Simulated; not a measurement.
# Na2H3, PBE: a self-consistent calculation at fixed positions

Program: an electronic-structure code (development build), plane waves with its own PAW datasets. The cell is a known structure type with other elements put in, then strained and with its atoms displaced. It was generated, and needn't be a real material.

## Input

Lengths are in Å, energies in eV and positions fractional. Keys for the starting density, mixing and convergence are left out.

```yaml
crystal:
  lattice:
    - [3.798924, 0.014007, 0.004009]
    - [0.014007, 3.743431, 0.018353]
    - [0.004009, 0.018353, 3.747189]
  atoms:
    - { symbol: Na, position: [0.042832, 0.049521, 0.008683] }
    - { symbol: Na, position: [0.52368, 0.544519, 0.502783] }
    - { symbol: H, position: [0.500205, 0.040278, 0.965828] }
    - { symbol: H, position: [0.970001, 0.458211, 0.007068] }
    - { symbol: H, position: [0.997148, 0.990556, 0.518425] }
kpoints:
  mp_grid: { grid: [5, 5, 5], shift: [0.0, 0.5, 0.5] }
magnetization:
  spin_polarized: false
scf:
  occupations: { method: cold, width: 0.1412 }
  lower_state_search: "off"
hamiltonian:
  pseudopotentials: { kind: paw }
  xc: pbe
basis:
  ecutwfc: 420
```

## Result

- Free energy: -3017.3701 eV per cell, -603.4740 eV per atom (its zero depends on the PAW datasets)
- Energy extrapolated to zero smearing: -3017.3715 eV per cell
- Valence electrons: 21
- k-points at the start of the run: 63
- Spin: not polarised

Electrons near each atom are the smooth valence density's integral over a sphere (radii in Å: Na 1.40, H 0.66). The spheres may overlap, only waves up to 11 Å⁻¹ are summed, and the values aren't ionic charges.

| Atom | Electrons |
|---|---|
| Na 1 | 8.93 |
| Na 2 | 8.23 |
| H 3 | 0.61 |
| H 4 | 0.62 |
| H 5 | 0.61 |

Long-wave Fourier components of the smooth valence density, as its integral over the cell times exp(-iG·r), in electrons:

| h k l | d, Å | Re | Im |
|---|---|---|---|
| 1 0 0 | 3.799 | 0.73 | -0.64 |
| 0 0 1 | 3.747 | 0.87 | -0.02 |
| 0 1 0 | 3.743 | 0.83 | -0.57 |
| 1 1 0 | 2.676 | 10.5 | -6.15 |
| 1 0 1 | 2.671 | 11.6 | -3.05 |
| 1 0 -1 | 2.665 | 11.8 | -1.93 |
| 0 1 1 | 2.661 | 11.3 | -4.23 |
| 1 -1 0 | 2.656 | 11.9 | 0.90 |
| 0 1 -1 | 2.635 | 11.4 | -3.84 |
| 1 1 1 | 2.187 | -2.06 | -1.06 |
| 1 -1 -1 | 2.173 | -1.50 | -0.34 |
| 1 1 -1 | 2.169 | -1.70 | -0.67 |
| 1 -1 1 | 2.162 | -1.42 | -0.81 |
| 2 0 0 | 1.899 | 10.5 | -3.98 |

This state isn't known to be the ground state.
